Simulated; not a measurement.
# Hg2La2Cs2Se6, PBE: a self-consistent calculation at fixed positions

Program: an electronic-structure code (development build), plane waves with its own PAW datasets. The cell is a crystal's, with a point defect. It was generated, and needn't be a real material.

## Input

Lengths are in Å, energies in eV and positions fractional. Keys for the starting density, mixing and convergence are left out.

```yaml
crystal:
  lattice:
    - [4.453867, -0.001603, -0.010787]
    - [2.229798, -7.9972, 0.006451]
    - [0.027959, 0.017178, -11.576599]
  atoms:
    - { symbol: Hg, position: [0.428985, 0.095711, 0.750748] }
    - { symbol: La, position: [0.535814, 0.908266, 0.248466] }
    - { symbol: La, position: [0.991494, 0.017553, 0.012169] }
    - { symbol: Hg, position: [0.035831, 0.994174, 0.525981] }
    - { symbol: Cs, position: [0.775005, 0.500929, 0.766317] }
    - { symbol: Cs, position: [0.17449, 0.505935, 0.223912] }
    - { symbol: Se, position: [0.375962, 0.235454, 0.97085] }
    - { symbol: Se, position: [0.610353, 0.761467, 0.462692] }
    - { symbol: Se, position: [0.666953, 0.735269, 0.059986] }
    - { symbol: Se, position: [0.346005, 0.232418, 0.565384] }
    - { symbol: Se, position: [0.088636, 0.843096, 0.743782] }
    - { symbol: Se, position: [0.913431, 0.14066, 0.24744] }
kpoints:
  mp_grid: { grid: [4, 3, 2], shift: [0.0, 0.5, 0.0] }
magnetization:
  spin_polarized: false
scf:
  occupations: { method: cold, width: 0.1773 }
  lower_state_search: "off"
hamiltonian:
  pseudopotentials: { kind: paw }
  xc: pbe
total_charge: -1
basis:
  ecutwfc: 420
```

## Result

- Free energy: -84286.4935 eV per cell, -7023.8745 eV per atom (its zero depends on the PAW datasets)
- Energy extrapolated to zero smearing: -84286.4846 eV per cell
- Valence electrons: 177
- k-points at the start of the run: 14
- Spin: not polarised

Electrons near each atom are the smooth valence density's integral over a sphere (radii in Å: Hg 1.40, La 1.40, Cs 1.40, Se 1.40). The spheres may overlap, only waves up to 11 Å⁻¹ are summed, and the values aren't ionic charges.

| Atom | Electrons |
|---|---|
| Hg 1 | 18.61 |
| La 2 | 8.44 |
| La 3 | 8.24 |
| Hg 4 | 18.49 |
| Cs 5 | 6.70 |
| Cs 6 | 6.73 |
| Se 7 | 15.09 |
| Se 8 | 14.98 |
| Se 9 | 15.21 |
| Se 10 | 15.04 |
| Se 11 | 14.93 |
| Se 12 | 15.14 |

Long-wave Fourier components of the smooth valence density, as its integral over the cell times exp(-iG·r), in electrons:

| h k l | d, Å | Re | Im |
|---|---|---|---|
| 0 0 1 | 11.576 | -6.65 | 11.3 |
| 0 1 0 | 7.996 | 56.5 | -4.37 |
| 0 1 -1 | 6.588 | -22.0 | -13.5 |
| 0 1 1 | 6.570 | -4.99 | 5.81 |
| 0 0 2 | 5.788 | 4.53 | -17.9 |
| 0 1 -2 | 4.695 | 0.61 | 10.2 |
| 0 1 2 | 4.682 | -1.63 | -1.44 |
| 1 1 0 | 4.291 | -19.8 | -4.88 |
| 1 0 0 | 4.290 | -6.69 | -8.17 |
| 1 0 1 | 4.030 | 17.7 | -0.31 |
| 1 1 1 | 4.029 | -23.6 | 0.10 |
| 1 1 -1 | 4.019 | 3.57 | 14.1 |
| 1 0 -1 | 4.015 | -32.3 | 14.2 |
| 0 2 0 | 3.998 | -19.8 | -15.6 |

This state isn't known to be the ground state.
